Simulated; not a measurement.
# Se4HgIn2, Hartree-Fock: a self-consistent calculation at fixed positions

Program: an electronic-structure code (development build), plane waves with its own PAW datasets. The cell is strained, with displaced atoms. It was generated, and needn't be a real material.

## Input

Lengths are in Å, energies in eV and positions fractional. Keys for the starting density, mixing and convergence are left out.

```yaml
crystal:
  lattice:
    - [0.004561, 6.153003, 0.178451]
    - [5.792948, 0.004561, 0.032795]
    - [2.865186, 2.896121, -5.78755]
  atoms:
    - { symbol: Se, position: [0.353658, 0.411068, 0.728742] }
    - { symbol: Se, position: [0.589554, 0.082089, 0.275912] }
    - { symbol: Se, position: [0.899833, 0.876899, 0.726558] }
    - { symbol: Se, position: [0.137611, 0.636482, 0.275906] }
    - { symbol: Hg, position: [0.995251, 0.003604, 0.995268] }
    - { symbol: In, position: [0.763263, 0.266066, 0.491935] }
    - { symbol: In, position: [0.501196, 0.485759, 0.002704] }
kpoints:
  mp_grid: { grid: [2, 2, 2], shift: [0, 0, 0] }
magnetization:
  spin_polarized: false
scf:
  occupations: { method: fermi_dirac }
hamiltonian:
  pseudopotentials: { kind: paw }
  xc: hf
basis:
  ecutwfc: 420
```

## Result

The hybrid ran on the mesh above. Its free energy and density were then corrected to a 3×4×3 mesh, by adding the change that a PBE run showed between the two meshes.

- Free energy: -46484.1374 eV per cell, -6640.5911 eV per atom (its zero depends on the PAW datasets)
- Valence electrons: 110
- k-points at the start of the run: 8
- Spin: not polarised

Electrons near each atom are the smooth valence density's integral over a sphere (radii in Å: Se 1.40, Hg 1.40, In 1.40). The spheres may overlap, only waves up to 11 Å⁻¹ are summed, and the values aren't ionic charges.

| Atom | Electrons |
|---|---|
| Se 1 | 15.03 |
| Se 2 | 15.06 |
| Se 3 | 15.10 |
| Se 4 | 15.04 |
| Hg 5 | 18.55 |
| In 6 | 11.27 |
| In 7 | 11.26 |

Long-wave Fourier components of the smooth valence density, as the integral over the cell of the density times exp(-iG·r), in electrons:

| h k l | d, Å | Re | Im |
|---|---|---|---|
| 0 0 1 | 5.885 | 8.65 | -0.09 |
| 1 0 0 | 5.586 | 7.45 | 4.91 |
| 1 0 1 | 5.318 | 5.74 | -2.83 |
| 0 1 0 | 5.221 | 6.60 | -5.54 |
| 0 1 1 | 5.174 | 7.85 | 3.79 |
| 1 1 1 | 4.217 | 14.1 | 2.38 |
| 1 -1 0 | 4.213 | 14.3 | 3.14 |
| 1 1 0 | 3.511 | 30.0 | 45.5 |
| 1 -1 -1 | 3.480 | 33.2 | -47.3 |
| 1 0 -1 | 3.401 | 4.52 | -12.0 |
| 1 -1 1 | 3.373 | 28.8 | 45.9 |
| 1 1 2 | 3.350 | 30.0 | -44.4 |
| 0 1 -1 | 3.266 | 5.26 | 9.30 |
| 0 1 2 | 3.232 | 4.30 | -11.5 |

This state isn't known to be the ground state.
